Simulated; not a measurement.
# TiI2, PBE0: a self-consistent calculation at fixed positions

Program: an electronic-structure code (development build), plane waves with its own PAW datasets. The cell is a known structure type with other elements put in, at an estimated volume. It was generated, and needn't be a real material.

## Input

Lengths are in Å, energies in eV and positions fractional. Keys for the starting density, mixing and convergence are left out.

```yaml
crystal:
  lattice:
    - [4.126435, 0.0, 0.0]
    - [-2.063218, 3.573602, 0.0]
    - [0.0, 0.0, 6.857457]
  atoms:
    - { symbol: Ti, position: [0.0, 0.0, 0.0], spin: 1.0 }
    - { symbol: I, position: [0.33333, 0.66667, 0.25] }
    - { symbol: I, position: [0.66667, 0.33333, 0.75] }
kpoints:
  mp_grid: { grid: [3, 3, 2], shift: [0, 0, 0] }
magnetization:
  spin_polarized: true
scf:
  occupations: { method: gaussian, width: 0.1387 }
hamiltonian:
  pseudopotentials: { kind: paw }
  xc: pbe0
basis:
  ecutwfc: 420
```

## Result

- Free energy: -17535.6312 eV per cell, -5845.2104 eV per atom (its zero depends on the PAW datasets)
- Energy extrapolated to zero smearing: -17535.6312 eV per cell
- Valence electrons: 46
- k-points at the start of the run: 6
- Spin: collinear
- Total spin moment of the cell: about 2.0 μB

Electrons near each atom are the smooth valence density's integral over a sphere (radii in Å: Ti 1.40, I 1.40). The spheres may overlap, only waves up to 11 Å⁻¹ are summed, and the values aren't ionic charges. The spin moments are the program's own, from other spheres that don't overlap.

| Atom | Electrons | Spin moment, μB |
|---|---|---|
| Ti 1 | 10.59 | 1.71 |
| I 2 | 15.16 | -0.01 |
| I 3 | 15.16 | -0.01 |

Long-wave Fourier components of the smooth valence density, as its integral over the cell times exp(-iG·r), in electrons:

| h k l | d, Å | Re | Im |
|---|---|---|---|
| 0 0 1 | 6.857 | 10.6 | 0.00 |
| 0 1 0 | 3.574 | -3.41 | 0.00 |
| 1 -1 0 | 3.574 | -3.41 | 0.00 |
| 1 0 0 | 3.574 | -3.41 | 0.00 |
| 0 0 2 | 3.429 | -14.5 | 0.00 |
| 0 1 1 | 3.169 | 25.9 | 0.00 |
| 0 1 -1 | 3.169 | -10.8 | 0.00 |
| 1 0 1 | 3.169 | -10.8 | 0.00 |
| 1 0 -1 | 3.169 | 25.9 | 0.00 |
| 1 -1 1 | 3.169 | 25.9 | 0.00 |
| 1 -1 -1 | 3.169 | -10.8 | 0.00 |
| 0 1 2 | 2.474 | 14.6 | 0.00 |
| 0 1 -2 | 2.474 | 14.6 | 0.00 |
| 1 -1 2 | 2.474 | 14.6 | 0.00 |

This state isn't known to be the ground state.
